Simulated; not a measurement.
# Zn18O18, PBE +U: a self-consistent calculation at fixed positions

Program: an electronic-structure code (development build), plane waves with its own PAW datasets. The cell is a crystal's, with a point defect. It was generated, and needn't be a real material.

## Input

Lengths are in Å, energies in eV and positions fractional. Keys for the starting density, mixing and convergence are left out.

```yaml
crystal:
  lattice:
    - [9.78730123, 0.0, 0.0]
    - [-4.89365061, 8.4760515, 0.0]
    - [0.0, 0.0, 5.26883049]
  atoms:
    - { symbol: Zn, position: [0.111111111, 0.888888889, 0.0] }
    - { symbol: Zn, position: [0.111111111, 0.222222222, 0.0] }
    - { symbol: Zn, position: [0.125459222, 0.562729611, 0.007812546] }
    - { symbol: Zn, position: [0.444444444, 0.888888889, 0.0] }
    - { symbol: Zn, position: [0.444444444, 0.222222222, 0.0] }
    - { symbol: Zn, position: [0.444444444, 0.555555556, 0.0] }
    - { symbol: Zn, position: [0.777777778, 0.888888889, 0.0] }
    - { symbol: Zn, position: [0.770603722, 0.207874112, 0.007812546] }
    - { symbol: Zn, position: [0.770603722, 0.562729611, 0.007812546] }
    - { symbol: Zn, position: [0.222222222, 0.777777778, 0.5] }
    - { symbol: Zn, position: [0.222222222, 0.111111111, 0.5] }
    - { symbol: Zn, position: [0.222222222, 0.444444444, 0.5] }
    - { symbol: Zn, position: [0.555555556, 0.777777778, 0.5] }
    - { symbol: Zn, position: [0.555555556, 0.111111111, 0.5] }
    - { symbol: Zn, position: [0.555555556, 0.444444444, 0.5] }
    - { symbol: Zn, position: [0.888888889, 0.777777778, 0.5] }
    - { symbol: Zn, position: [0.888888889, 0.111111111, 0.5] }
    - { symbol: Zn, position: [0.888888889, 0.444444444, 0.475631656] }
    - { symbol: O, position: [0.111111111, 0.888888889, 0.379] }
    - { symbol: O, position: [0.111111111, 0.222222222, 0.379] }
    - { symbol: O, position: [0.111111111, 0.555555556, 0.379] }
    - { symbol: O, position: [0.444444444, 0.888888889, 0.379] }
    - { symbol: O, position: [0.444444444, 0.222222222, 0.379] }
    - { symbol: O, position: [0.444444444, 0.555555556, 0.379] }
    - { symbol: O, position: [0.777777778, 0.888888889, 0.379] }
    - { symbol: O, position: [0.777777778, 0.222222222, 0.379] }
    - { symbol: O, position: [0.777777778, 0.555555556, 0.379] }
    - { symbol: O, position: [0.222222222, 0.777777778, 0.879] }
    - { symbol: O, position: [0.222222222, 0.111111111, 0.879] }
    - { symbol: O, position: [0.222222222, 0.444444444, 0.879] }
    - { symbol: O, position: [0.555555556, 0.777777778, 0.879] }
    - { symbol: O, position: [0.555555556, 0.111111111, 0.879] }
    - { symbol: O, position: [0.555555556, 0.444444444, 0.879] }
    - { symbol: O, position: [0.888888889, 0.777777778, 0.879] }
    - { symbol: O, position: [0.888888889, 0.111111111, 0.879] }
    - { symbol: O, position: [0.888888889, 0.444444444, 0.879], spin: 1.0 }
kpoints:
  mp_grid: { grid: [2, 2, 4], shift: [0.0, 0.0, 0.5] }
magnetization:
  spin_polarized: true
scf:
  occupations: { method: fermi_dirac, width: 0.0205 }
hamiltonian:
  pseudopotentials: { kind: paw }
  xc: pbe
  hubbard:
    projectors: all-electron-ortho-atomic
    sites: [{ species: O, l: p, u_eff: 6.11 }]
basis:
  ecutwfc: 420
total_charge: 1
```

## Result

- Free energy: -69939.9174 eV per cell, -1942.7755 eV per atom (its zero depends on the PAW datasets)
- Energy extrapolated to zero smearing: -69939.9174 eV per cell
- Valence electrons: 323
- k-points at the start of the run: 8 (the crystal's symmetry wasn't imposed)
- Spin: collinear

Electrons near each atom are the smooth valence density's integral over a sphere (radii in Å: Zn 1.40, O 0.95). The spheres may overlap, only waves up to 11 Å⁻¹ are summed, and the values aren't ionic charges. The spin moments are the program's own, from other spheres that don't overlap.

| Atom | Electrons | Spin moment, μB |
|---|---|---|
| Zn 1 | 11.68 | 0.00 |
| Zn 2 | 11.68 | 0.00 |
| Zn 3 | 11.69 | 0.04 |
| Zn 4 | 11.69 | 0.00 |
| Zn 5 | 11.68 | 0.00 |
| Zn 6 | 11.69 | 0.01 |
| Zn 7 | 11.69 | 0.00 |
| Zn 8 | 11.72 | 0.01 |
| Zn 9 | 11.69 | 0.04 |
| Zn 10 | 11.68 | 0.00 |
| Zn 11 | 11.68 | 0.00 |
| Zn 12 | 11.68 | 0.00 |
| Zn 13 | 11.69 | 0.00 |
| Zn 14 | 11.68 | 0.00 |
| Zn 15 | 11.68 | 0.00 |
| Zn 16 | 11.68 | 0.00 |
| Zn 17 | 11.68 | 0.00 |
| Zn 18 | 11.69 | 0.01 |
| O 19 | 5.78 | 0.00 |
| O 20 | 5.78 | 0.00 |
| O 21 | 5.79 | 0.01 |
| O 22 | 5.78 | 0.00 |
| O 23 | 5.78 | 0.00 |
| O 24 | 5.78 | 0.00 |
| O 25 | 5.78 | 0.00 |
| O 26 | 5.79 | 0.00 |
| O 27 | 5.79 | 0.01 |
| O 28 | 5.78 | 0.01 |
| O 29 | 5.78 | 0.00 |
| O 30 | 5.78 | 0.03 |
| O 31 | 5.78 | 0.00 |
| O 32 | 5.78 | 0.01 |
| O 33 | 5.78 | 0.03 |
| O 34 | 5.78 | 0.01 |
| O 35 | 5.78 | 0.01 |
| O 36 | 5.52 | 0.66 |

Long-wave Fourier components of the smooth valence density, as its integral over the cell times exp(-iG·r), in electrons:

| h k l | d, Å | Re | Im |
|---|---|---|---|
| 1 0 0 | 8.476 | -1.82 | -0.72 |
| 0 1 0 | 8.476 | 1.59 | 1.20 |
| 1 -1 0 | 8.476 | 1.53 | 1.22 |
| 0 0 1 | 5.269 | -0.17 | -3.26 |
| 1 1 0 | 4.894 | 1.23 | 2.12 |
| 2 -1 0 | 4.894 | 1.19 | 2.06 |
| 1 -2 0 | 4.894 | -2.45 | -0.01 |
| 1 0 1 | 4.475 | 0.14 | -2.27 |
| 1 0 -1 | 4.475 | -3.16 | 1.16 |
| 0 1 1 | 4.475 | 0.60 | 3.34 |
| 0 1 -1 | 4.475 | 1.96 | -1.28 |
| 1 -1 1 | 4.475 | 0.58 | 3.32 |
| 1 -1 -1 | 4.475 | 1.89 | -1.26 |
| 2 0 0 | 4.238 | -2.20 | -2.00 |

This state isn't known to be the ground state.
